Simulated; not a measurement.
# DyRh2In, PBE: a self-consistent calculation at fixed positions

Program: an electronic-structure code (development build), plane waves with its own PAW datasets. The cell is a known structure type with other elements put in, then strained and with its atoms displaced. It was generated, and needn't be a real material.

## Input

Lengths are in Å, energies in eV and positions fractional. Keys for the starting density, mixing and convergence are left out.

```yaml
crystal:
  lattice:
    - [0.011948, 3.268677, 3.283926]
    - [3.287279, -0.001233, 3.297107]
    - [3.27376, 3.268338, 0.012286]
  atoms:
    - { symbol: Dy, position: [0.993344, 0.002382, 0.979332] }
    - { symbol: Rh, position: [0.234772, 0.269996, 0.259546] }
    - { symbol: Rh, position: [0.758364, 0.766643, 0.72325] }
    - { symbol: In, position: [0.511477, 0.495538, 0.493047] }
kpoints:
  mp_grid: { grid: [5, 5, 5], shift: [0.5, 0.0, 0.5] }
magnetization:
  spin_polarized: false
scf:
  occupations: { method: fermi_dirac }
  lower_state_search: "off"
hamiltonian:
  pseudopotentials: { kind: paw }
  xc: pbe
basis:
  ecutwfc: 420
```

## Result

- Free energy: -29007.6705 eV per cell, -7251.9176 eV per atom (its zero depends on the PAW datasets)
- Energy extrapolated to zero smearing: -29007.2884 eV per cell
- Valence electrons: 67
- k-points at the start of the run: 63
- Spin: not polarised

Electrons near each atom are the smooth valence density's integral over a sphere (radii in Å: Dy 1.40, Rh 1.40, In 1.40). The spheres may overlap, only waves up to 11 Å⁻¹ are summed, and the values aren't ionic charges.

| Atom | Electrons |
|---|---|
| Dy 1 | 18.19 |
| Rh 2 | 16.30 |
| Rh 3 | 16.28 |
| In 4 | 11.66 |

Long-wave Fourier components of the smooth valence density, as its integral over the cell times exp(-iG·r), in electrons:

| h k l | d, Å | Re | Im |
|---|---|---|---|
| 0 1 0 | 3.793 | 5.38 | -0.44 |
| 1 1 1 | 3.792 | 6.74 | 2.25 |
| 1 0 0 | 3.773 | 7.52 | 1.30 |
| 0 0 1 | 3.773 | 2.63 | 1.35 |
| 1 1 0 | 3.284 | -1.30 | 2.16 |
| 0 1 1 | 3.275 | -1.32 | 3.54 |
| 1 0 1 | 3.269 | -1.55 | 0.33 |
| 1 2 1 | 2.328 | 32.1 | -0.95 |
| 0 1 -1 | 2.317 | 31.9 | -4.30 |
| 2 1 1 | 2.317 | 32.1 | 1.29 |
| 1 -1 0 | 2.314 | 32.0 | 2.24 |
| 1 1 2 | 2.313 | 31.6 | 3.34 |
| 1 0 -1 | 2.310 | 31.8 | -2.07 |
| 1 2 0 | 1.984 | 3.15 | 0.32 |

This state isn't known to be the ground state.
